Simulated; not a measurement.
# Ag2Ga2S4, Hartree-Fock: a self-consistent calculation at fixed positions

Program: an electronic-structure code (development build), plane waves with its own PAW datasets. The cell is a known structure type with other elements put in, then strained and with its atoms displaced. It was generated, and needn't be a real material.

## Input

Lengths are in Å, energies in eV and positions fractional. Keys for the starting density, mixing and convergence are left out.

```yaml
crystal:
  lattice:
    - [-0.001063, 5.883457, -0.011192]
    - [5.889175, -0.001063, -0.022334]
    - [2.964174, 2.951278, -5.257819]
  atoms:
    - { symbol: Ag, position: [0.993138, 0.031549, 0.973551] }
    - { symbol: Ag, position: [0.739775, 0.280922, 0.457763] }
    - { symbol: Ga, position: [0.4898, 0.487188, 0.019999] }
    - { symbol: Ga, position: [0.268816, 0.739639, 0.517089] }
    - { symbol: S, position: [0.39477, 0.453213, 0.727755] }
    - { symbol: S, position: [0.583, 0.096913, 0.26683] }
    - { symbol: S, position: [0.864419, 0.820081, 0.776791] }
    - { symbol: S, position: [0.170574, 0.596718, 0.246459] }
kpoints:
  mp_grid: { grid: [2, 2, 2], shift: [0, 0, 0] }
magnetization:
  spin_polarized: false
scf:
  occupations: { method: methfessel_paxton, width: 0.0436 }
hamiltonian:
  pseudopotentials: { kind: paw }
  xc: hf
basis:
  ecutwfc: 420
```

## Result

The hybrid ran on the mesh above. Its free energy and density were then corrected to a 4×4×4 mesh, by adding the change that a PBE run showed between the two meshes.

- Free energy: -26113.8963 eV per cell, -3264.2370 eV per atom (its zero depends on the PAW datasets)
- Valence electrons: 88
- k-points at the start of the run: 8
- Spin: not polarised

Electrons near each atom are the smooth valence density's integral over a sphere (radii in Å: Ag 1.40, Ga 1.40, S 1.32). The spheres may overlap, only waves up to 11 Å⁻¹ are summed, and the values aren't ionic charges.

| Atom | Electrons |
|---|---|
| Ag 1 | 18.03 |
| Ag 2 | 18.07 |
| Ga 3 | 12.17 |
| Ga 4 | 12.28 |
| S 5 | 5.64 |
| S 6 | 5.57 |
| S 7 | 5.43 |
| S 8 | 5.50 |

Long-wave Fourier components of the smooth valence density, as the integral over the cell of the density times exp(-iG·r), in electrons:

| h k l | d, Å | Re | Im |
|---|---|---|---|
| 0 0 1 | 5.241 | 0.07 | -1.85 |
| 0 1 1 | 5.151 | 1.32 | 4.14 |
| 1 0 1 | 5.139 | 11.8 | 1.17 |
| 1 0 0 | 5.122 | 0.60 | 4.22 |
| 0 1 0 | 5.118 | -1.32 | -6.20 |
| 1 -1 0 | 4.163 | 0.27 | 3.30 |
| 1 1 1 | 4.161 | 0.59 | 1.79 |
| 1 1 2 | 3.272 | 43.8 | -7.94 |
| 1 -1 -1 | 3.264 | 44.9 | -10.5 |
| 1 -1 1 | 3.256 | 43.3 | 19.3 |
| 1 1 0 | 3.246 | 44.6 | 8.09 |
| 0 1 2 | 3.015 | 10.3 | 0.14 |
| 1 0 2 | 3.009 | -7.13 | 9.90 |
| 1 0 -1 | 2.999 | 3.71 | -7.17 |

This state isn't known to be the ground state.
